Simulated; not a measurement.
# OPa, a composed functional: a self-consistent calculation at fixed positions

Program: an electronic-structure code (development build), plane waves with its own PAW datasets. The cell matches entry 1537781 of the Crystallography Open Database, at 1.026 times its volume per atom.

## Input

Lengths are in Å, energies in eV and positions fractional. Keys for the starting density, mixing and convergence are left out.

```yaml
crystal:
  lattice:
    - [0.0, 2.482559, 2.482559]
    - [2.482559, 0.0, 2.482559]
    - [2.482559, 2.482559, 0.0]
  atoms:
    - { symbol: O, position: [0.0, 0.0, 0.0] }
    - { symbol: Pa, position: [0.5, 0.5, 0.5] }
kpoints:
  mp_grid: { grid: [4, 4, 4], shift: [0, 0, 0] }
magnetization:
  spin_polarized: false
scf:
  occupations: { method: fermi_dirac }
hamiltonian:
  pseudopotentials: { kind: paw }
  xc: { exchange: pbesol, correlation: pbesol, exx: { coeff: 0.083 } }
basis:
  ecutwfc: 420
```

## Result

The hybrid ran on the mesh above. Its free energy and density were then corrected to a 6×6×6 mesh, by adding the change that a PBEsol run showed between the two meshes.

- Free energy: -14046.2204 eV per cell, -7023.1102 eV per atom (its zero depends on the PAW datasets)
- Valence electrons: 19
- k-points at the start of the run: 8
- Spin: not polarised

Electrons near each atom are the smooth valence density's integral over a sphere (radii in Å: O 0.95, Pa 1.40). The spheres may overlap, only waves up to 11 Å⁻¹ are summed, and the values aren't ionic charges.

| Atom | Electrons |
|---|---|
| O 1 | 5.68 |
| Pa 2 | 9.86 |

Long-wave Fourier components of the smooth valence density, as its integral over the cell times exp(-iG·r), in electrons:

| h k l | d, Å | Re | Im |
|---|---|---|---|
| 0 0 1 | 2.867 | -0.06 | 0.00 |
| 0 1 0 | 2.867 | -0.06 | 0.00 |
| 1 0 0 | 2.867 | -0.06 | 0.00 |
| 1 1 1 | 2.867 | -0.06 | 0.00 |
| 0 1 1 | 2.483 | 6.90 | 0.00 |
| 1 0 1 | 2.483 | 6.90 | 0.00 |
| 1 1 0 | 2.483 | 6.90 | 0.00 |
| 1 1 2 | 1.755 | 3.37 | 0.00 |
| 1 -1 0 | 1.755 | 3.37 | 0.00 |
| 0 1 -1 | 1.755 | 3.37 | 0.00 |
| 1 0 -1 | 1.755 | 3.37 | 0.00 |
| 1 2 1 | 1.755 | 3.37 | 0.00 |
| 2 1 1 | 1.755 | 3.37 | 0.00 |
| 0 1 2 | 1.497 | 1.54 | 0.00 |

This state isn't known to be the ground state.
